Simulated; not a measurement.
# RbNbO3, B3LYP: a self-consistent calculation at fixed positions

Program: an electronic-structure code (development build), plane waves with its own PAW datasets. The cell matches entry 1568981 of the Crystallography Open Database, at 1.020 times its volume per atom.

## Input

Lengths are in Å, energies in eV and positions fractional. Keys for the starting density, mixing and convergence are left out.

```yaml
crystal:
  lattice:
    - [-4.017547, 0.0, 0.0]
    - [0.0, -2.930132, 2.951088]
    - [0.0, 2.930132, 2.951088]
  atoms:
    - { symbol: Rb, position: [0.0, 0.0, 0.0] }
    - { symbol: Nb, position: [0.5, 0.5206, 0.5206] }
    - { symbol: O, position: [0.0, 0.4644, 0.4644] }
    - { symbol: O, position: [0.5, 0.9632, 0.4906] }
    - { symbol: O, position: [0.5, 0.4906, 0.9632] }
kpoints:
  mp_grid: { grid: [3, 3, 3], shift: [0, 0, 0] }
magnetization:
  spin_polarized: false
scf:
  occupations: { method: fermi_dirac }
hamiltonian:
  pseudopotentials: { kind: paw }
  xc: b3lyp
basis:
  ecutwfc: 420
```

## Result

The hybrid ran on the mesh above. Its free energy and density were then corrected to a 5×4×4 mesh, by adding the change that a BLYP run showed between the two meshes.

- Free energy: -9556.3219 eV per cell, -1911.2644 eV per atom (its zero depends on the PAW datasets)
- Valence electrons: 40
- k-points at the start of the run: 8
- Spin: not polarised

Electrons near each atom are the smooth valence density's integral over a sphere (radii in Å: Rb 1.40, Nb 1.40, O 0.95). The spheres may overlap, only waves up to 11 Å⁻¹ are summed, and the values aren't ionic charges.

| Atom | Electrons |
|---|---|
| Rb 1 | 7.56 |
| Nb 2 | 11.91 |
| O 3 | 5.77 |
| O 4 | 5.78 |
| O 5 | 5.78 |

Long-wave Fourier components of the smooth valence density, as its integral over the cell times exp(-iG·r), in electrons:

| h k l | d, Å | Re | Im |
|---|---|---|---|
| 0 0 1 | 4.159 | -8.03 | 0.89 |
| 0 1 0 | 4.159 | -8.03 | 0.89 |
| 1 0 0 | 4.018 | -7.93 | 0.00 |
| 0 1 1 | 2.951 | 5.78 | -2.38 |
| 0 1 -1 | 2.930 | 6.11 | 0.00 |
| 1 0 1 | 2.889 | 5.99 | -2.62 |
| 1 0 -1 | 2.889 | 5.99 | 2.62 |
| 1 1 0 | 2.889 | 5.99 | -2.62 |
| 1 -1 0 | 2.889 | 5.99 | 2.62 |
| 1 1 1 | 2.378 | 8.66 | 5.14 |
| 1 -1 -1 | 2.378 | 8.66 | -5.14 |
| 1 1 -1 | 2.367 | 9.03 | 0.00 |
| 1 -1 1 | 2.367 | 9.03 | 0.00 |
| 0 0 2 | 2.079 | 14.9 | 2.25 |

This state isn't known to be the ground state.
